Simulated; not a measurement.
# Ga2Dy2, PBE: a self-consistent calculation at fixed positions

Program: an electronic-structure code (development build), plane waves with its own PAW datasets. The cell is a known structure type with other elements put in, at an estimated volume. It was generated, and needn't be a real material.

## Input

Lengths are in Å, energies in eV and positions fractional. Keys for the starting density, mixing and convergence are left out.

```yaml
crystal:
  lattice:
    - [7.62406365, 0.0, 0.0]
    - [0.0, 3.81203183, 0.0]
    - [0.0, 0.0, 3.81203183]
  atoms:
    - { symbol: Ga, position: [0.25, 0.5, 0.5] }
    - { symbol: Ga, position: [0.75, 0.5, 0.5] }
    - { symbol: Dy, position: [0.0, 0.0, 0.0], spin: 5.0 }
    - { symbol: Dy, position: [0.5, 0.0, 0.0], spin: -5.0 }
kpoints:
  mp_grid: { grid: [3, 5, 5], shift: [0.0, 0.0, 0.0] }
magnetization:
  spin_polarized: true
scf:
  occupations: { method: fermi_dirac }
hamiltonian:
  pseudopotentials: { kind: paw }
  xc: pbe
basis:
  ecutwfc: 420
```

## Result

- Free energy: -28778.8380 eV per cell, -7194.7095 eV per atom (its zero depends on the PAW datasets)
- Energy extrapolated to zero smearing: -28778.6637 eV per cell
- Valence electrons: 66
- k-points at the start of the run: 38 (the crystal's symmetry wasn't imposed)
- Spin: collinear
- Total spin moment of the cell: about 0.0 μB

Electrons near each atom are the smooth valence density's integral over a sphere (radii in Å: Ga 1.40, Dy 1.40). The spheres may overlap, only waves up to 11 Å⁻¹ are summed, and the values aren't ionic charges. The spin moments are the program's own, from other spheres that don't overlap.

| Atom | Electrons | Spin moment, μB |
|---|---|---|
| Ga 1 | 11.82 | 0.00 |
| Ga 2 | 11.82 | 0.00 |
| Dy 3 | 17.73 | 4.61 |
| Dy 4 | 17.73 | -4.61 |

Long-wave Fourier components of the smooth valence density, as the integral over the cell of the density times exp(-iG·r), in electrons:

| h k l | d, Å | Re | Im |
|---|---|---|---|
| 0 0 1 | 3.812 | 8.63 | 0.00 |
| 0 1 0 | 3.812 | 8.63 | 0.00 |
| 2 0 0 | 3.812 | 8.60 | 0.00 |
| 0 1 1 | 2.696 | 40.2 | 0.00 |
| 0 1 -1 | 2.696 | 40.2 | 0.00 |
| 2 0 1 | 2.696 | 40.2 | 0.00 |
| 2 0 -1 | 2.696 | 40.2 | 0.00 |
| 2 1 0 | 2.696 | 40.2 | 0.00 |
| 2 -1 0 | 2.696 | 40.2 | 0.00 |
| 2 1 1 | 2.201 | 4.73 | 0.00 |
| 2 1 -1 | 2.201 | 4.72 | 0.00 |
| 2 -1 1 | 2.201 | 4.72 | 0.00 |
| 2 -1 -1 | 2.201 | 4.72 | 0.00 |
| 0 0 2 | 1.906 | 29.7 | 0.00 |

This state isn't known to be the ground state. An open f shell has many self-consistent states, and a run often ends in a higher one.
